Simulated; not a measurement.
# Se4HMo, HSE06: a self-consistent calculation at fixed positions

Program: an electronic-structure code (development build), plane waves with its own PAW datasets. The cell is a crystal's, with a point defect. It was generated, and needn't be a real material.

## Input

Lengths are in Å, energies in eV and positions fractional. Keys for the starting density, mixing and convergence are left out.

```yaml
crystal:
  lattice:
    - [1.563868, 2.724068, 0.013878]
    - [-1.566288, 2.725466, 0.014557]
    - [-0.002666, 0.06441, 12.313464]
  atoms:
    - { symbol: Se, position: [0.332354, 0.346314, 0.625474] }
    - { symbol: Se, position: [0.705389, 0.656087, 0.141039] }
    - { symbol: Se, position: [0.285914, 0.313214, 0.883912] }
    - { symbol: Se, position: [0.695447, 0.624783, 0.384096] }
    - { symbol: H, position: [0.373352, 0.366043, 0.251218] }
    - { symbol: Mo, position: [0.624772, 0.680044, 0.741621], spin: 2.0 }
kpoints:
  mp_grid: { grid: [4, 4, 1], shift: [0, 0, 0] }
magnetization:
  spin_polarized: true
scf:
  occupations: { method: fermi_dirac }
hamiltonian:
  pseudopotentials: { kind: paw }
  xc: hse06
basis:
  ecutwfc: 420
```

## Result

The hybrid ran on the mesh above. Its free energy and density were then corrected to a 7×7×2 mesh, by adding the change that a PBE run showed between the two meshes.

- Free energy: -26853.3494 eV per cell, -4475.5582 eV per atom (its zero depends on the PAW datasets)
- Valence electrons: 79
- k-points at the start of the run: 10
- Spin: collinear
- Total spin moment of the cell: about 0.3 μB

Electrons near each atom are the smooth valence density's integral over a sphere (radii in Å: Se 1.40, H 0.66, Mo 1.40). The spheres may overlap, only waves up to 11 Å⁻¹ are summed, and the values aren't ionic charges. The spin moments are the program's own, from other spheres that don't overlap.

| Atom | Electrons | Spin moment, μB |
|---|---|---|
| Se 1 | 15.73 | 0.03 |
| Se 2 | 14.69 | 0.14 |
| Se 3 | 15.24 | 0.01 |
| Se 4 | 14.66 | 0.22 |
| H 5 | 0.43 | -0.05 |
| Mo 6 | 13.31 | 0.02 |

Long-wave Fourier components of the smooth valence density, as its integral over the cell times exp(-iG·r), in electrons:

| h k l | d, Å | Re | Im |
|---|---|---|---|
| 0 0 1 | 12.313 | -1.86 | 11.4 |
| 0 0 2 | 6.157 | -12.4 | -1.13 |
| 0 0 3 | 4.104 | -0.64 | -6.09 |
| 0 0 4 | 3.078 | -34.2 | 11.0 |
| 1 1 0 | 2.725 | -25.9 | -7.77 |
| 0 1 0 | 2.715 | -25.7 | 3.61 |
| 1 0 0 | 2.713 | -18.7 | 4.94 |
| 1 1 1 | 2.666 | -19.1 | -2.79 |
| 0 1 1 | 2.655 | 19.6 | -1.63 |
| 1 1 -1 | 2.655 | 11.6 | 3.19 |
| 1 0 1 | 2.652 | 24.0 | -7.41 |
| 0 1 -1 | 2.648 | -13.5 | -1.18 |
| 1 0 -1 | 2.647 | -18.3 | 2.78 |
| 1 1 2 | 2.501 | 5.86 | 5.04 |

This state isn't known to be the ground state.
